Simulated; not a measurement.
# Li4V4O8, PBE +U: a self-consistent calculation at fixed positions

Program: an electronic-structure code (development build), plane waves with its own PAW datasets. The cell is a known structure type with other elements put in, at an estimated volume. It was generated, and needn't be a real material.

## Input

Lengths are in Å, energies in eV and positions fractional. Keys for the starting density, mixing and convergence are left out.

```yaml
crystal:
  lattice:
    - [0.0, 4.9618968, 0.0]
    - [2.86475237, 0.0, 0.0]
    - [0.0, 0.0, 10.25759776]
  atoms:
    - { symbol: Li, position: [0.0, 0.0, 0.0] }
    - { symbol: Li, position: [0.5, 0.5, 0.0] }
    - { symbol: Li, position: [0.0, 0.0, 0.5] }
    - { symbol: Li, position: [0.5, 0.5, 0.5] }
    - { symbol: V, position: [0.33335, 0.99995, 0.75] }
    - { symbol: V, position: [0.83335, 0.49995, 0.75] }
    - { symbol: V, position: [0.16665, 0.49995, 0.25] }
    - { symbol: V, position: [0.66665, 0.99995, 0.25] }
    - { symbol: O, position: [0.33335, 0.99995, 0.1285] }
    - { symbol: O, position: [0.83335, 0.49995, 0.1285] }
    - { symbol: O, position: [0.16665, 0.49995, 0.6285] }
    - { symbol: O, position: [0.66665, 0.99995, 0.6285] }
    - { symbol: O, position: [0.33335, 0.99995, 0.3715] }
    - { symbol: O, position: [0.83335, 0.49995, 0.3715] }
    - { symbol: O, position: [0.1667, 0.5, 0.8715] }
    - { symbol: O, position: [0.6667, 0.0, 0.8715] }
kpoints:
  mp_grid: { grid: [4, 6, 2], shift: [0.5, 0.5, 0.5] }
magnetization:
  spin_polarized: true
scf:
  occupations: { method: fermi_dirac, width: 0.0105 }
hamiltonian:
  pseudopotentials: { kind: paw }
  xc: pbe
  hubbard:
    projectors: all-electron-ortho-atomic
    sites: [{ species: V, l: d, u: 6.09, j: 1.0 }]
basis:
  ecutwfc: 420
```

## Result

- Free energy: -17009.5986 eV per cell, -1063.0999 eV per atom (its zero depends on the PAW datasets)
- Energy extrapolated to zero smearing: -17009.5986 eV per cell
- Valence electrons: 112
- k-points at the start of the run: 24 (the crystal's symmetry wasn't imposed)
- Spin: collinear
- Total spin moment of the cell: about 0.0 μB

Electrons near each atom are the smooth valence density's integral over a sphere (radii in Å: Li 1.40, V 1.40, O 0.95). The spheres may overlap, only waves up to 11 Å⁻¹ are summed, and the values aren't ionic charges. The spin moments are the program's own, from other spheres that don't overlap.

| Atom | Electrons | Spin moment, μB |
|---|---|---|
| Li 1 | 3.36 | 0.00 |
| Li 2 | 3.36 | 0.00 |
| Li 3 | 3.35 | 0.00 |
| Li 4 | 3.35 | 0.00 |
| V 5 | 12.60 | -1.45 |
| V 6 | 12.60 | 1.45 |
| V 7 | 12.60 | -1.45 |
| V 8 | 12.60 | 1.45 |
| O 9 | 5.74 | -0.01 |
| O 10 | 5.74 | 0.01 |
| O 11 | 5.74 | -0.01 |
| O 12 | 5.74 | 0.01 |
| O 13 | 5.74 | -0.01 |
| O 14 | 5.74 | 0.01 |
| O 15 | 5.74 | -0.01 |
| O 16 | 5.74 | 0.01 |

Long-wave Fourier components of the smooth valence density, as the integral over the cell of the density times exp(-iG·r), in electrons:

| h k l | d, Å | Re | Im |
|---|---|---|---|
| 0 0 2 | 5.129 | -35.1 | 0.00 |
| 0 0 4 | 2.564 | 4.11 | 0.00 |
| 2 0 0 | 2.481 | -23.2 | 0.00 |
| 1 1 0 | 2.481 | -23.2 | -0.01 |
| 1 -1 0 | 2.481 | -23.2 | 0.01 |
| 2 0 1 | 2.411 | -4.96 | 0.00 |
| 2 0 -1 | 2.411 | 4.95 | 0.00 |
| 1 1 1 | 2.411 | 4.96 | -0.01 |
| 1 1 -1 | 2.411 | -4.95 | 0.02 |
| 1 -1 1 | 2.411 | 4.95 | 0.02 |
| 1 -1 -1 | 2.411 | -4.95 | -0.02 |
| 2 0 2 | 2.233 | 20.0 | 0.00 |
| 2 0 -2 | 2.233 | 20.0 | 0.00 |
| 1 1 2 | 2.233 | 20.0 | -0.03 |

This state isn't known to be the ground state.
